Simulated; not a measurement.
# PbVO3, r2SCAN: a self-consistent calculation at fixed positions

Program: an electronic-structure code (development build), plane waves with its own PAW datasets. The cell is strained, with displaced atoms. It was generated, and needn't be a real material.

## Input

Lengths are in Å, energies in eV and positions fractional. Keys for the starting density, mixing and convergence are left out.

```yaml
crystal:
  lattice:
    - [3.708104, 0.001512, -0.032489]
    - [0.001512, 3.744832, 0.008477]
    - [-0.040092, 0.010461, 4.651749]
  atoms:
    - { symbol: Pb, position: [0.989201, 0.003022, 0.997181] }
    - { symbol: V, position: [0.503336, 0.500118, 0.565484] }
    - { symbol: O, position: [0.49852, 0.503035, 0.209917] }
    - { symbol: O, position: [0.501401, 0.005797, 0.69038] }
    - { symbol: O, position: [0.997045, 0.491253, 0.689696] }
kpoints:
  mp_grid: { grid: [5, 5, 4], shift: [0.0, 0.5, 0.5] }
magnetization:
  spin_polarized: false
scf:
  occupations: { method: fermi_dirac }
  lower_state_search: "off"
hamiltonian:
  pseudopotentials: { kind: paw }
  xc: r2scan
basis:
  ecutwfc: 500
```

## Result

- Free energy: -16545.9803 eV per cell, -3309.1961 eV per atom (its zero depends on the PAW datasets)
- Energy extrapolated to zero smearing: -16545.9316 eV per cell
- Valence electrons: 45
- k-points at the start of the run: 50
- Spin: not polarised

Electrons near each atom are the smooth valence density's integral over a sphere (radii in Å: Pb 1.40, V 1.40, O 0.95). The spheres may overlap, only waves up to 11 Å⁻¹ are summed, and the values aren't ionic charges.

| Atom | Electrons |
|---|---|
| Pb 1 | 11.97 |
| V 2 | 13.67 |
| O 3 | 5.74 |
| O 4 | 5.78 |
| O 5 | 5.78 |

Long-wave Fourier components of the smooth valence density, as the integral over the cell of the density times exp(-iG·r), in electrons:

| h k l | d, Å | Re | Im |
|---|---|---|---|
| 0 0 1 | 4.651 | -1.84 | 9.07 |
| 0 1 0 | 3.745 | -5.27 | -0.53 |
| 1 0 0 | 3.708 | -5.30 | 0.89 |
| 1 0 -1 | 2.924 | 13.8 | -0.87 |
| 0 1 1 | 2.923 | 14.1 | 1.20 |
| 0 1 -1 | 2.910 | 13.1 | -1.12 |
| 1 0 1 | 2.875 | 13.1 | 1.39 |
| 1 1 0 | 2.636 | 9.75 | 0.00 |
| 1 -1 0 | 2.634 | 9.71 | 0.54 |
| 0 0 2 | 2.326 | 1.50 | -11.6 |
| 1 -1 -1 | 2.307 | 2.79 | 8.22 |
| 1 1 -1 | 2.302 | 2.78 | 8.01 |
| 1 1 1 | 2.284 | 2.96 | -7.09 |
| 1 -1 1 | 2.277 | 2.93 | -6.90 |

This state isn't known to be the ground state.
